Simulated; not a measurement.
# Cr3Fe3Ge3, r2SCAN: a self-consistent calculation at fixed positions

Program: an electronic-structure code (development build), plane waves with its own PAW datasets. The cell is a known structure type with other elements put in, at an estimated volume. It was generated, and needn't be a real material.

## Input

Lengths are in Å, energies in eV and positions fractional. Keys for the starting density, mixing and convergence are left out.

```yaml
crystal:
  lattice:
    - [6.1918117, 0.0, 0.0]
    - [-3.09590634, 5.36226972, 0.0]
    - [0.0, 0.0, 3.43768655]
  atoms:
    - { symbol: Cr, position: [0.582, 0.0, 0.5] }
    - { symbol: Cr, position: [0.418, 0.418, 0.5] }
    - { symbol: Cr, position: [0.0, 0.582, 0.5] }
    - { symbol: Fe, position: [0.252, 0.0, 0.0] }
    - { symbol: Fe, position: [0.748, 0.748, 0.0] }
    - { symbol: Fe, position: [0.0, 0.252, 0.0] }
    - { symbol: Ge, position: [0.3333, 0.6667, 0.0] }
    - { symbol: Ge, position: [0.6667, 0.3333, 0.0] }
    - { symbol: Ge, position: [0.0, 0.0, 0.5] }
kpoints:
  mp_grid: { grid: [4, 4, 5], shift: [0.0, 0.0, 0.5] }
magnetization:
  spin_polarized: false
scf:
  occupations: { method: fermi_dirac }
  lower_state_search: "off"
hamiltonian:
  pseudopotentials: { kind: paw }
  xc: r2scan
basis:
  ecutwfc: 500
```

## Result

- Free energy: -36510.4609 eV per cell, -4056.7179 eV per atom (its zero depends on the PAW datasets)
- Energy extrapolated to zero smearing: -36510.2196 eV per cell
- Valence electrons: 132
- k-points at the start of the run: 21
- Spin: not polarised

Electrons near each atom are the smooth valence density's integral over a sphere (radii in Å: Cr 1.40, Fe 1.40, Ge 1.40). The spheres may overlap, only waves up to 11 Å⁻¹ are summed, and the values aren't ionic charges.

| Atom | Electrons |
|---|---|
| Cr 1 | 13.49 |
| Cr 2 | 13.49 |
| Cr 3 | 13.49 |
| Fe 4 | 16.14 |
| Fe 5 | 16.14 |
| Fe 6 | 16.14 |
| Ge 7 | 13.62 |
| Ge 8 | 13.62 |
| Ge 9 | 13.76 |

Long-wave Fourier components of the smooth valence density, as the integral over the cell of the density times exp(-iG·r), in electrons:

| h k l | d, Å | Re | Im |
|---|---|---|---|
| 0 1 0 | 5.362 | 4.94 | 0.00 |
| 1 0 0 | 5.362 | 4.94 | 0.00 |
| 1 -1 0 | 5.362 | 4.93 | 0.00 |
| 0 0 1 | 3.438 | 16.9 | 0.00 |
| 1 1 0 | 3.096 | 5.85 | -6.11 |
| 1 -2 0 | 3.096 | 5.85 | -6.11 |
| 2 -1 0 | 3.096 | 5.85 | 6.11 |
| 0 1 1 | 2.894 | -1.28 | 0.00 |
| 0 1 -1 | 2.894 | -1.28 | 0.00 |
| 1 0 1 | 2.894 | -1.28 | 0.00 |
| 1 0 -1 | 2.894 | -1.28 | 0.00 |
| 1 -1 1 | 2.894 | -1.29 | 0.00 |
| 1 -1 -1 | 2.894 | -1.29 | 0.00 |
| 0 2 0 | 2.681 | 6.74 | 0.00 |

This state isn't known to be the ground state. Spin polarisation was switched off, and a magnetic state may lie much lower.
